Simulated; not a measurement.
# Ni2Si2Ta2, PBEsol: a self-consistent calculation at fixed positions

Program: an electronic-structure code (development build), plane waves with its own PAW datasets. The cell is a known structure type with other elements put in, then strained and with its atoms displaced. It was generated, and needn't be a real material.

## Input

Lengths are in Å, energies in eV and positions fractional. Keys for the starting density, mixing and convergence are left out.

```yaml
crystal:
  lattice:
    - [3.638355, -0.004185, 0.025568]
    - [1.82779, -7.401411, 0.077307]
    - [-0.024371, 0.029887, -3.451888]
  atoms:
    - { symbol: Ni, position: [0.28583, 0.410624, 0.749073] }
    - { symbol: Ni, position: [0.708167, 0.592429, 0.281806] }
    - { symbol: Si, position: [0.44875, 0.086392, 0.743596] }
    - { symbol: Si, position: [0.544693, 0.920774, 0.226601] }
    - { symbol: Ta, position: [0.097576, 0.839435, 0.749887] }
    - { symbol: Ta, position: [0.893754, 0.197571, 0.234026] }
kpoints:
  mp_grid: { grid: [5, 3, 5], shift: [0.0, 0.5, 0.0] }
magnetization:
  spin_polarized: false
scf:
  occupations: { method: fermi_dirac, width: 0.1 }
  lower_state_search: "off"
hamiltonian:
  pseudopotentials: { kind: paw }
  xc: pbesol
basis:
  ecutwfc: 420
```

## Result

- Free energy: -32465.1406 eV per cell, -5410.8568 eV per atom (its zero depends on the PAW datasets)
- Energy extrapolated to zero smearing: -32465.0718 eV per cell
- Valence electrons: 70
- k-points at the start of the run: 38
- Spin: not polarised

Electrons near each atom are the smooth valence density's integral over a sphere (radii in Å: Ni 1.38, Si 1.40, Ta 1.40). The spheres may overlap, only waves up to 11 Å⁻¹ are summed, and the values aren't ionic charges.

| Atom | Electrons |
|---|---|
| Ni 1 | 17.34 |
| Ni 2 | 17.28 |
| Si 3 | 4.53 |
| Si 4 | 4.47 |
| Ta 5 | 11.36 |
| Ta 6 | 11.18 |

Long-wave Fourier components of the smooth valence density, as its integral over the cell times exp(-iG·r), in electrons:

| h k l | d, Å | Re | Im |
|---|---|---|---|
| 0 1 0 | 7.399 | -13.3 | -0.99 |
| 0 2 0 | 3.699 | 4.36 | 2.05 |
| 1 1 0 | 3.535 | 1.15 | -1.31 |
| 1 0 0 | 3.531 | 2.30 | 0.12 |
| 0 0 1 | 3.451 | -2.01 | 0.37 |
| 0 1 -1 | 3.149 | -1.08 | -3.12 |
| 0 1 1 | 3.107 | 6.63 | -0.92 |
| 1 2 0 | 2.931 | 19.1 | 0.15 |
| 1 -1 0 | 2.925 | 15.8 | 0.10 |
| 0 2 -1 | 2.546 | 28.0 | -0.39 |
| 0 2 1 | 2.502 | -30.3 | 4.26 |
| 1 1 -1 | 2.492 | 28.9 | 1.80 |
| 1 0 -1 | 2.480 | -28.7 | -2.50 |
| 0 3 0 | 2.466 | -5.48 | 3.24 |

This state isn't known to be the ground state.
